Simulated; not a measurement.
# Se4Rh2Ni, LDA +U: a self-consistent calculation at fixed positions

Program: an electronic-structure code (development build), plane waves with its own PAW datasets. The cell matches entry 4344329 of the Crystallography Open Database, at 1.025 times its volume per atom.

## Input

Lengths are in Å, energies in eV and positions fractional. Keys for the starting density, mixing and convergence are left out.

```yaml
crystal:
  lattice:
    - [0.0, 3.679735, 0.0]
    - [6.210707, -1.839868, 0.0]
    - [3.009112, 0.0, -5.57453]
  atoms:
    - { symbol: Se, position: [0.118, 0.236, 0.545] }
    - { symbol: Se, position: [0.882, 0.764, 0.455] }
    - { symbol: Se, position: [0.634, 0.268, 0.019] }
    - { symbol: Se, position: [0.366, 0.732, 0.981] }
    - { symbol: Rh, position: [0.734, 0.468, 0.288], spin: 1, spin_axis: [0.47501, 0.0, -0.87998] }
    - { symbol: Rh, position: [0.266, 0.532, 0.712], spin: -1, spin_axis: [0.47501, 0.0, -0.87998] }
    - { symbol: Ni, position: [0.0, 0.0, 0.0], spin: 2, spin_axis: [0.47501, 0.0, -0.87998] }
kpoints:
  mp_grid: { grid: [5, 4, 3], shift: [0.0, 0.0, 0.5] }
magnetization:
  noncollinear: true
  spin_orbit: false
scf:
  occupations: { method: gaussian, width: 0.0731 }
hamiltonian:
  pseudopotentials: { kind: paw }
  xc: lda
  hubbard:
    projectors: all-electron-ortho-atomic
    sites: [{ species: Ni, l: d, u_eff: 5.52 }]
basis:
  ecutwfc: 420
```

## Result

- Free energy: -39863.9138 eV per cell, -5694.8448 eV per atom (its zero depends on the PAW datasets)
- Energy extrapolated to zero smearing: -39863.9097 eV per cell
- Valence electrons: 116
- k-points at the start of the run: 60
- Spin: spinor wavefunctions
- Total spin moment of the cell: about (0.4, 0.0, -0.7) μB

Electrons near each atom are the smooth valence density's integral over a sphere (radii in Å: Se 1.40, Rh 1.40, Ni 1.38). The spheres may overlap, only waves up to 11 Å⁻¹ are summed, and the values aren't ionic charges. The spin moments are the program's own, under a smooth weight round each atom that overlaps its neighbours', so an atom can show some of a neighbour's spin and they needn't add up to the total.

| Atom | Electrons | Spin moment (x, y, z), μB |
|---|---|---|
| Se 1 | 15.11 | 0.01, 0.00, -0.01 |
| Se 2 | 15.11 | 0.01, 0.00, -0.01 |
| Se 3 | 15.06 | 0.00, 0.00, 0.01 |
| Se 4 | 15.06 | 0.00, 0.00, 0.01 |
| Rh 5 | 16.40 | -0.01, 0.00, 0.02 |
| Rh 6 | 16.40 | -0.01, 0.00, 0.02 |
| Ni 7 | 17.63 | 0.37, 0.00, -0.68 |

Eigenvalues of the Hubbard occupation matrices (spin and orbital together):

- Ni 7 3d: 0.24 0.85 0.91 0.97 0.97 0.97 0.98 0.98 0.98 0.99

Long-wave Fourier components of the smooth valence density, as its integral over the cell times exp(-iG·r), in electrons:

| h k l | d, Å | Re | Im |
|---|---|---|---|
| 0 0 1 | 5.574 | 10.4 | 0.00 |
| 0 1 0 | 5.465 | -12.9 | 0.00 |
| 0 1 1 | 5.386 | 16.4 | 0.00 |
| 1 0 0 | 3.487 | 13.8 | 0.00 |
| 1 -1 0 | 3.487 | 13.8 | 0.00 |
| 0 1 -1 | 3.213 | 15.7 | 0.00 |
| 1 0 1 | 3.181 | 11.6 | 0.00 |
| 1 -1 -1 | 3.181 | 11.6 | 0.00 |
| 0 1 2 | 3.165 | 17.4 | 0.00 |
| 0 2 1 | 3.105 | 18.6 | 0.00 |
| 0 0 2 | 2.787 | 32.8 | 0.00 |
| 1 0 -1 | 2.774 | -39.5 | 0.00 |
| 1 -1 1 | 2.774 | -39.5 | 0.00 |
| 0 2 0 | 2.733 | -8.73 | 0.00 |

This state isn't known to be the ground state.
